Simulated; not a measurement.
# La2Os4, r2SCAN: a self-consistent calculation at fixed positions

Program: an electronic-structure code (development build), plane waves with its own PAW datasets. The cell is strained, with displaced atoms. It was generated, and needn't be a real material.

## Input

Lengths are in Å, energies in eV and positions fractional. Keys for the starting density, mixing and convergence are left out.

```yaml
crystal:
  lattice:
    - [0.117939, 3.782347, 3.727708]
    - [3.927786, 0.055102, 3.790545]
    - [3.97825, 3.895647, 0.004638]
  atoms:
    - { symbol: La, position: [0.038667, 0.963392, 0.001995] }
    - { symbol: La, position: [0.235353, 0.239626, 0.242442] }
    - { symbol: Os, position: [0.641476, 0.639357, 0.595731] }
    - { symbol: Os, position: [0.144293, 0.626526, 0.590766] }
    - { symbol: Os, position: [0.631669, 0.596891, 0.10952] }
    - { symbol: Os, position: [0.583775, 0.16469, 0.620312] }
kpoints:
  mp_grid: { grid: [4, 4, 4], shift: [0.0, 0.5, 0.5] }
magnetization:
  spin_polarized: false
scf:
  occupations: { method: gaussian, width: 0.1534 }
  lower_state_search: "off"
hamiltonian:
  pseudopotentials: { kind: paw }
  xc: r2scan
basis:
  ecutwfc: 500
```

## Result

- Free energy: -58119.4210 eV per cell, -9686.5702 eV per atom (its zero depends on the PAW datasets)
- Energy extrapolated to zero smearing: -58119.3814 eV per cell
- Valence electrons: 86
- k-points at the start of the run: 32
- Spin: not polarised

Electrons near each atom are the smooth valence density's integral over a sphere (radii in Å: La 1.40, Os 1.40). The spheres may overlap, only waves up to 11 Å⁻¹ are summed, and the values aren't ionic charges.

| Atom | Electrons |
|---|---|
| La 1 | 8.50 |
| La 2 | 8.47 |
| Os 3 | 15.02 |
| Os 4 | 15.17 |
| Os 5 | 15.06 |
| Os 6 | 15.13 |

Long-wave Fourier components of the smooth valence density, as its integral over the cell times exp(-iG·r), in electrons:

| h k l | d, Å | Re | Im |
|---|---|---|---|
| 1 1 1 | 4.475 | -8.54 | -13.8 |
| 0 0 1 | 4.470 | -12.8 | 7.34 |
| 0 1 0 | 4.395 | -13.2 | 9.44 |
| 1 0 0 | 4.298 | -11.8 | 6.71 |
| 0 1 1 | 3.891 | 2.68 | 0.21 |
| 1 0 1 | 3.808 | 2.29 | -1.84 |
| 1 1 0 | 3.756 | 0.77 | -0.80 |
| 1 1 2 | 2.783 | 6.86 | -0.39 |
| 1 2 1 | 2.727 | 5.89 | 8.04 |
| 0 1 -1 | 2.696 | 6.08 | -1.47 |
| 1 0 -1 | 2.678 | 6.15 | 2.76 |
| 1 -1 0 | 2.664 | 6.69 | -6.21 |
| 2 1 1 | 2.653 | 5.44 | 5.14 |
| 1 2 2 | 2.371 | 12.7 | -10.6 |

This state isn't known to be the ground state.
